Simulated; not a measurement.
# Li8Rb16, LDA: a self-consistent calculation at fixed positions

Program: an electronic-structure code (development build), plane waves with its own PAW datasets. The cell is disordered. It was generated, and needn't be a real material.

## Input

Lengths are in Å, energies in eV and positions fractional. Keys for the starting density, mixing and convergence are left out.

```yaml
crystal:
  lattice:
    - [8.417859, 0.47533, 1.054362]
    - [-0.024425, 8.407125, 0.602223]
    - [-0.211854, -1.819401, 10.246974]
  atoms:
    - { symbol: Li, position: [0.37678, 0.9638, 0.248666] }
    - { symbol: Li, position: [0.232132, 0.041328, 0.810318] }
    - { symbol: Li, position: [0.498116, 0.159813, 0.77692] }
    - { symbol: Li, position: [0.317859, 0.824388, 0.046042] }
    - { symbol: Li, position: [0.824163, 0.771834, 0.995115] }
    - { symbol: Li, position: [0.214803, 0.338409, 0.285213] }
    - { symbol: Li, position: [0.994309, 0.904919, 0.848438] }
    - { symbol: Li, position: [0.996485, 0.31134, 0.931168] }
    - { symbol: Rb, position: [0.704608, 0.859829, 0.267439] }
    - { symbol: Rb, position: [0.684078, 0.387543, 0.075866] }
    - { symbol: Rb, position: [0.072196, 0.904134, 0.369414] }
    - { symbol: Rb, position: [0.904237, 0.290885, 0.39475] }
    - { symbol: Rb, position: [0.981792, 0.665271, 0.610433] }
    - { symbol: Rb, position: [0.272697, 0.509869, 0.903499] }
    - { symbol: Rb, position: [0.004927, 0.565471, 0.17614] }
    - { symbol: Rb, position: [0.727094, 0.416426, 0.751698] }
    - { symbol: Rb, position: [0.524553, 0.240992, 0.35] }
    - { symbol: Rb, position: [0.621838, 0.601628, 0.493957] }
    - { symbol: Rb, position: [0.362956, 0.167773, 0.044046] }
    - { symbol: Rb, position: [0.117976, 0.285707, 0.656372] }
    - { symbol: Rb, position: [0.381008, 0.622973, 0.251533] }
    - { symbol: Rb, position: [0.777191, 0.028965, 0.609099] }
    - { symbol: Rb, position: [0.38883, 0.967728, 0.546919] }
    - { symbol: Rb, position: [0.52312, 0.788603, 0.802231] }
kpoints:
  mp_grid: { grid: [2, 2, 2], shift: [0.5, 0.0, 0.0] }
magnetization:
  spin_polarized: false
scf:
  occupations: { method: fermi_dirac, width: 0.0106 }
  lower_state_search: "off"
hamiltonian:
  pseudopotentials: { kind: paw }
  xc: lda
basis:
  ecutwfc: 420
```

## Result

- Free energy: -52325.9719 eV per cell, -2180.2488 eV per atom (its zero depends on the PAW datasets)
- Energy extrapolated to zero smearing: -52325.9683 eV per cell
- Valence electrons: 168
- k-points at the start of the run: 4
- Spin: not polarised

Electrons near each atom are the smooth valence density's integral over a sphere (radii in Å: Li 1.40, Rb 1.40). The spheres may overlap, only waves up to 11 Å⁻¹ are summed, and the values aren't ionic charges.

| Atom | Electrons |
|---|---|
| Li 1 | 2.79 |
| Li 2 | 2.72 |
| Li 3 | 2.69 |
| Li 4 | 2.63 |
| Li 5 | 2.49 |
| Li 6 | 2.66 |
| Li 7 | 2.52 |
| Li 8 | 2.57 |
| Rb 9 | 7.54 |
| Rb 10 | 7.52 |
| Rb 11 | 7.53 |
| Rb 12 | 7.54 |
| Rb 13 | 7.51 |
| Rb 14 | 7.52 |
| Rb 15 | 7.55 |
| Rb 16 | 7.53 |
| Rb 17 | 7.55 |
| Rb 18 | 7.53 |
| Rb 19 | 7.55 |
| Rb 20 | 7.53 |
| Rb 21 | 7.57 |
| Rb 22 | 7.54 |
| Rb 23 | 7.56 |
| Rb 24 | 7.53 |

Long-wave Fourier components of the smooth valence density, as its integral over the cell times exp(-iG·r), in electrons:

| h k l | d, Å | Re | Im |
|---|---|---|---|
| 0 0 1 | 10.302 | -12.2 | -4.82 |
| 1 0 0 | 8.439 | -7.65 | 2.84 |
| 0 1 0 | 8.361 | -6.14 | -0.71 |
| 0 1 -1 | 6.874 | -16.0 | -4.81 |
| 1 0 1 | 6.871 | -9.17 | -8.40 |
| 1 0 -1 | 6.232 | -5.15 | -14.9 |
| 0 1 1 | 6.168 | -9.41 | 0.30 |
| 1 1 0 | 6.166 | -9.14 | -7.31 |
| 1 -1 0 | 5.736 | -6.23 | -5.69 |
| 1 -1 1 | 5.348 | -5.58 | -0.77 |
| 1 1 -1 | 5.311 | -10.8 | 10.1 |
| 1 1 1 | 5.270 | 6.39 | 0.91 |
| 0 0 2 | 5.151 | -9.32 | 1.40 |
| 1 -1 -1 | 4.732 | 3.83 | -4.10 |

This state isn't known to be the ground state.
